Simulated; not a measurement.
# Pb2Se2, Hartree-Fock: a self-consistent calculation at fixed positions

Program: an electronic-structure code (development build), plane waves with its own PAW datasets. The cell is strained, with displaced atoms. It was generated, and needn't be a real material.

## Input

Lengths are in Å, energies in eV and positions fractional. Keys for the starting density, mixing and convergence are left out.

```yaml
crystal:
  lattice:
    - [-3.054495, 6.047048, 3.066334]
    - [3.034154, 0.006348, 3.033297]
    - [3.057082, 3.033107, -0.016579]
  atoms:
    - { symbol: Pb, position: [0.03266, 0.981421, 0.015734] }
    - { symbol: Pb, position: [0.508849, 0.474701, 0.023278] }
    - { symbol: Se, position: [0.236615, 0.726674, 0.538272] }
    - { symbol: Se, position: [0.765972, 0.254016, 0.487531] }
kpoints:
  mp_grid: { grid: [2, 3, 3], shift: [0, 0, 0] }
magnetization:
  spin_polarized: false
scf:
  occupations: { method: fermi_dirac }
hamiltonian:
  pseudopotentials: { kind: paw }
  xc: hf
basis:
  ecutwfc: 420
```

## Result

The hybrid ran on the mesh above. Its free energy and density were then corrected to a 3×5×5 mesh, by adding the change that a PBE run showed between the two meshes.

- Free energy: -34404.3377 eV per cell, -8601.0844 eV per atom (its zero depends on the PAW datasets)
- Valence electrons: 60
- k-points at the start of the run: 10
- Spin: not polarised

Electrons near each atom are the smooth valence density's integral over a sphere (radii in Å: Pb 1.40, Se 1.40). The spheres may overlap, only waves up to 11 Å⁻¹ are summed, and the values aren't ionic charges.

| Atom | Electrons |
|---|---|
| Pb 1 | 11.82 |
| Pb 2 | 11.75 |
| Se 3 | 15.16 |
| Se 4 | 15.07 |

Long-wave Fourier components of the smooth valence density, as its integral over the cell times exp(-iG·r), in electrons:

| h k l | d, Å | Re | Im |
|---|---|---|---|
| 1 0 0 | 7.041 | 2.53 | -1.75 |
| 0 1 1 | 3.670 | -1.79 | 0.07 |
| 0 1 0 | 3.663 | -2.04 | -0.48 |
| 1 0 1 | 3.663 | 1.45 | -1.01 |
| 0 0 1 | 3.531 | -6.67 | -0.17 |
| 2 0 0 | 3.521 | -7.28 | -3.96 |
| 1 1 1 | 3.505 | -7.07 | -1.26 |
| 1 -1 0 | 3.495 | -7.49 | -2.83 |
| 1 -1 -1 | 3.050 | 36.8 | -1.88 |
| 1 1 0 | 3.050 | 36.9 | 1.27 |
| 2 0 1 | 3.027 | 35.8 | -7.63 |
| 1 0 -1 | 2.814 | -5.16 | -1.75 |
| 2 1 1 | 2.786 | -2.75 | -1.89 |
| 2 -1 0 | 2.779 | -2.68 | -1.48 |

This state isn't known to be the ground state.
